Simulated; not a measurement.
# W2Al2B2, a composed functional: a self-consistent calculation at fixed positions

Program: an electronic-structure code (development build), plane waves with its own PAW datasets. The cell is strained, with displaced atoms. It was generated, and needn't be a real material.

## Input

Lengths are in Å, energies in eV and positions fractional. Keys for the starting density, mixing and convergence are left out.

```yaml
crystal:
  lattice:
    - [3.381968, 0.033454, 0.098908]
    - [1.618332, -6.978287, 0.198161]
    - [-0.095831, 0.066344, -3.110515]
  atoms:
    - { symbol: W, position: [0.923348, 0.203811, 0.735748] }
    - { symbol: W, position: [0.101167, 0.849125, 0.259978] }
    - { symbol: Al, position: [0.303003, 0.3739, 0.209974] }
    - { symbol: Al, position: [0.631455, 0.588414, 0.774718] }
    - { symbol: B, position: [0.440939, 0.083347, 0.248511] }
    - { symbol: B, position: [0.586679, 0.902891, 0.674006] }
kpoints:
  mp_grid: { grid: [4, 2, 4], shift: [0, 0, 0] }
magnetization:
  spin_polarized: false
scf:
  occupations: { method: fermi_dirac }
hamiltonian:
  pseudopotentials: { kind: paw }
  xc:
    exchange: hjs_pbesol
    correlation: pbesol
    exx: { coeff: 0.245, omega: 0.233 }
basis:
  ecutwfc: 420
```

## Result

The hybrid ran on the mesh above. Its free energy and density were then corrected to a 6×3×6 mesh, by adding the change that a PBEsol run showed between the two meshes.

- Free energy: -21944.4278 eV per cell, -3657.4046 eV per atom (its zero depends on the PAW datasets)
- Valence electrons: 40
- k-points at the start of the run: 20
- Spin: not polarised

Electrons near each atom are the smooth valence density's integral over a sphere (radii in Å: W 1.40, Al 1.40, B 1.15). The spheres may overlap, only waves up to 11 Å⁻¹ are summed, and the values aren't ionic charges.

| Atom | Electrons |
|---|---|
| W 1 | 12.76 |
| W 2 | 12.77 |
| Al 3 | 2.90 |
| Al 4 | 2.37 |
| B 5 | 3.19 |
| B 6 | 3.16 |

Long-wave Fourier components of the smooth valence density, as its integral over the cell times exp(-iG·r), in electrons:

| h k l | d, Å | Re | Im |
|---|---|---|---|
| 0 1 0 | 6.989 | 11.5 | -2.06 |
| 0 2 0 | 3.494 | -8.20 | 3.75 |
| 1 0 0 | 3.299 | 10.2 | -1.06 |
| 1 1 0 | 3.266 | 10.1 | -3.28 |
| 0 0 1 | 3.104 | -1.60 | -0.18 |
| 0 1 -1 | 2.884 | -11.7 | 2.15 |
| 0 1 1 | 2.792 | 9.14 | -2.49 |
| 1 -1 0 | 2.764 | -1.93 | 0.09 |
| 1 2 0 | 2.706 | -2.61 | 0.75 |
| 0 2 -1 | 2.373 | -6.08 | 2.40 |
| 1 1 -1 | 2.332 | -5.75 | 1.40 |
| 0 3 0 | 2.330 | -8.86 | 4.74 |
| 1 0 -1 | 2.318 | 5.86 | -0.88 |
| 0 2 1 | 2.272 | 6.25 | -3.10 |

This state isn't known to be the ground state.
